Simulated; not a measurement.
# BaMg2Li2Si2, PBEsol: a self-consistent calculation at fixed positions

Program: an electronic-structure code (development build), plane waves with its own PAW datasets. The cell is disordered. It was generated, and needn't be a real material.

## Input

Lengths are in Å, energies in eV and positions fractional. Keys for the starting density, mixing and convergence are left out.

```yaml
crystal:
  lattice:
    - [6.915604, -0.047159, -1.442061]
    - [-0.249573, 6.157287, -0.71353]
    - [-0.010168, 0.153508, 4.108891]
  atoms:
    - { symbol: Ba, position: [0.7775, 0.773869, 0.42591] }
    - { symbol: Mg, position: [0.339281, 0.372705, 0.008342] }
    - { symbol: Mg, position: [0.419633, 0.905478, 0.790789] }
    - { symbol: Li, position: [0.078315, 0.175246, 0.355936] }
    - { symbol: Li, position: [0.1757, 0.764031, 0.170683] }
    - { symbol: Si, position: [0.948699, 0.411802, 0.876203] }
    - { symbol: Si, position: [0.66562, 0.26763, 0.425676] }
kpoints:
  mp_grid: { grid: [3, 3, 5], shift: [0.0, 0.5, 0.0] }
magnetization:
  spin_polarized: false
scf:
  occupations: { method: fermi_dirac }
  lower_state_search: "off"
hamiltonian:
  pseudopotentials: { kind: paw }
  xc: pbesol
basis:
  ecutwfc: 420
```

## Result

- Free energy: -11334.1762 eV per cell, -1619.1680 eV per atom (its zero depends on the PAW datasets)
- Energy extrapolated to zero smearing: -11334.1002 eV per cell
- Valence electrons: 44
- k-points at the start of the run: 23
- Spin: not polarised

Electrons near each atom are the smooth valence density's integral over a sphere (radii in Å: Ba 1.40, Mg 1.40, Li 1.40, Si 1.40). The spheres may overlap, only waves up to 11 Å⁻¹ are summed, and the values aren't ionic charges.

| Atom | Electrons |
|---|---|
| Ba 1 | 7.44 |
| Mg 2 | 8.85 |
| Mg 3 | 8.83 |
| Li 4 | 2.65 |
| Li 5 | 2.64 |
| Si 6 | 3.09 |
| Si 7 | 3.00 |

Long-wave Fourier components of the smooth valence density, as its integral over the cell times exp(-iG·r), in electrons:

| h k l | d, Å | Re | Im |
|---|---|---|---|
| 1 0 0 | 6.907 | -6.59 | -4.18 |
| 0 1 0 | 6.180 | 0.71 | 1.62 |
| 1 -1 0 | 4.699 | 1.51 | 1.58 |
| 1 1 0 | 4.517 | -8.64 | 0.21 |
| 0 0 1 | 4.009 | 4.61 | 1.83 |
| 1 0 -1 | 3.832 | -8.60 | -5.92 |
| 0 1 -1 | 3.501 | -3.28 | -9.69 |
| 2 0 0 | 3.453 | -2.85 | 10.8 |
| 1 1 -1 | 3.346 | -7.42 | 8.70 |
| 0 1 1 | 3.241 | -7.49 | -0.72 |
| 1 0 1 | 3.189 | -2.37 | -18.4 |
| 1 -1 -1 | 3.175 | 1.29 | 10.7 |
| 0 2 0 | 3.090 | -4.30 | 14.7 |
| 2 -1 0 | 3.067 | 4.95 | 0.36 |

This state isn't known to be the ground state.
